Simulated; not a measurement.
# O4IPrMg2, PBE: a self-consistent calculation at fixed positions

Program: an electronic-structure code (development build), plane waves with its own PAW datasets. The cell is a known structure type with other elements put in, at an estimated volume. It was generated, and needn't be a real material.

## Input

Lengths are in Å, energies in eV and positions fractional. Keys for the starting density, mixing and convergence are left out.

```yaml
crystal:
  lattice:
    - [3.756914, 0.0, 0.0]
    - [0.0, 3.756914, 0.0]
    - [0.0, 0.0, 9.105002]
  atoms:
    - { symbol: O, position: [0.5, 0.0, 0.85] }
    - { symbol: O, position: [0.0, 0.5, 0.85] }
    - { symbol: O, position: [0.5, 0.0, 0.15] }
    - { symbol: O, position: [0.0, 0.5, 0.15] }
    - { symbol: I, position: [0.0, 0.0, 0.5] }
    - { symbol: Pr, position: [0.0, 0.0, 0.0] }
    - { symbol: Mg, position: [0.5, 0.5, 0.7365] }
    - { symbol: Mg, position: [0.5, 0.5, 0.2635] }
kpoints:
  mp_grid: { grid: [5, 5, 2], shift: [0.0, 0.0, 0.0] }
magnetization:
  spin_polarized: false
scf:
  occupations: { method: gaussian, width: 0.1449 }
  lower_state_search: "off"
hamiltonian:
  pseudopotentials: { kind: paw }
  xc: pbe
basis:
  ecutwfc: 420
```

## Result

- Free energy: -20572.5452 eV per cell, -2571.5681 eV per atom (its zero depends on the PAW datasets)
- Energy extrapolated to zero smearing: -20572.5446 eV per cell
- Valence electrons: 74
- k-points at the start of the run: 12
- Spin: not polarised

Electrons near each atom are the smooth valence density's integral over a sphere (radii in Å: O 0.95, I 1.40, Pr 1.40, Mg 1.40). The spheres may overlap, only waves up to 11 Å⁻¹ are summed, and the values aren't ionic charges.

| Atom | Electrons |
|---|---|
| O 1 | 5.64 |
| O 2 | 5.64 |
| O 3 | 5.64 |
| O 4 | 5.64 |
| I 5 | 15.12 |
| Pr 6 | 10.57 |
| Mg 7 | 9.08 |
| Mg 8 | 9.08 |

Long-wave Fourier components of the smooth valence density, as its integral over the cell times exp(-iG·r), in electrons:

| h k l | d, Å | Re | Im |
|---|---|---|---|
| 0 0 1 | 9.105 | 7.96 | 0.00 |
| 0 0 2 | 4.553 | -1.07 | 0.00 |
| 0 1 0 | 3.757 | 3.96 | 0.00 |
| 1 0 0 | 3.757 | 3.96 | 0.00 |
| 0 1 1 | 3.473 | -3.54 | 0.00 |
| 0 1 -1 | 3.473 | -3.54 | 0.00 |
| 1 0 1 | 3.473 | -3.54 | 0.00 |
| 1 0 -1 | 3.473 | -3.54 | 0.00 |
| 0 0 3 | 3.035 | -18.7 | 0.00 |
| 0 1 2 | 2.898 | 28.8 | 0.00 |
| 0 1 -2 | 2.898 | 28.8 | 0.00 |
| 1 0 2 | 2.898 | 28.8 | 0.00 |
| 1 0 -2 | 2.898 | 28.8 | 0.00 |
| 1 1 0 | 2.656 | 10.3 | 0.00 |

This state isn't known to be the ground state.
